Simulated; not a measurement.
# TlBi2S2, a composed functional: a self-consistent calculation at fixed positions

Program: an electronic-structure code (development build), plane waves with its own PAW datasets. The cell is a known structure type with other elements put in, at an estimated volume. It was generated, and needn't be a real material.

## Input

Lengths are in Å, energies in eV and positions fractional. Keys for the starting density, mixing and convergence are left out.

```yaml
crystal:
  lattice:
    - [0.0, 4.189693, 0.0]
    - [4.189693, 0.0, 0.0]
    - [2.094847, 2.094847, -7.420286]
  atoms:
    - { symbol: Tl, position: [0.0, 0.0, 0.0] }
    - { symbol: Bi, position: [0.75, 0.25, 0.5] }
    - { symbol: Bi, position: [0.25, 0.75, 0.5] }
    - { symbol: S, position: [0.36, 0.36, 0.28] }
    - { symbol: S, position: [0.64, 0.64, 0.72] }
kpoints:
  mp_grid: { grid: [5, 5, 3], shift: [0.0, 0.0, 0.0] }
magnetization:
  spin_polarized: false
scf:
  occupations: { method: tetrahedron }
  lower_state_search: "off"
hamiltonian:
  pseudopotentials: { kind: paw }
  xc: { exchange: b88, correlation: pbe }
basis:
  ecutwfc: 420
```

## Result

- Free energy: -38176.2864 eV per cell, -7635.2573 eV per atom (its zero depends on the PAW datasets)
- Valence electrons: 55
- k-points at the start of the run: 24
- Spin: not polarised

Electrons near each atom are the smooth valence density's integral over a sphere (radii in Å: Tl 1.40, Bi 1.40, S 1.32). The spheres may overlap, only waves up to 11 Å⁻¹ are summed, and the values aren't ionic charges.

| Atom | Electrons |
|---|---|
| Tl 1 | 11.12 |
| Bi 2 | 13.02 |
| Bi 3 | 13.02 |
| S 4 | 5.41 |
| S 5 | 5.41 |

Long-wave Fourier components of the smooth valence density, as its integral over the cell times exp(-iG·r), in electrons:

| h k l | d, Å | Re | Im |
|---|---|---|---|
| 0 0 1 | 7.420 | -16.9 | 0.00 |
| 0 1 0 | 4.032 | 3.95 | 0.00 |
| 0 1 1 | 4.032 | 3.95 | 0.00 |
| 1 0 0 | 4.032 | 3.95 | 0.00 |
| 1 0 1 | 4.032 | 3.95 | 0.00 |
| 0 0 2 | 3.710 | 20.9 | 0.00 |
| 0 1 2 | 3.197 | 12.4 | 0.00 |
| 1 0 2 | 3.197 | 12.4 | 0.00 |
| 0 1 -1 | 3.197 | 12.4 | 0.00 |
| 1 0 -1 | 3.197 | 12.4 | 0.00 |
| 1 1 1 | 2.963 | -3.38 | 0.00 |
| 1 -1 0 | 2.963 | -3.38 | 0.00 |
| 1 1 2 | 2.751 | 19.6 | 0.00 |
| 1 1 0 | 2.751 | 19.6 | 0.00 |

This state isn't known to be the ground state.
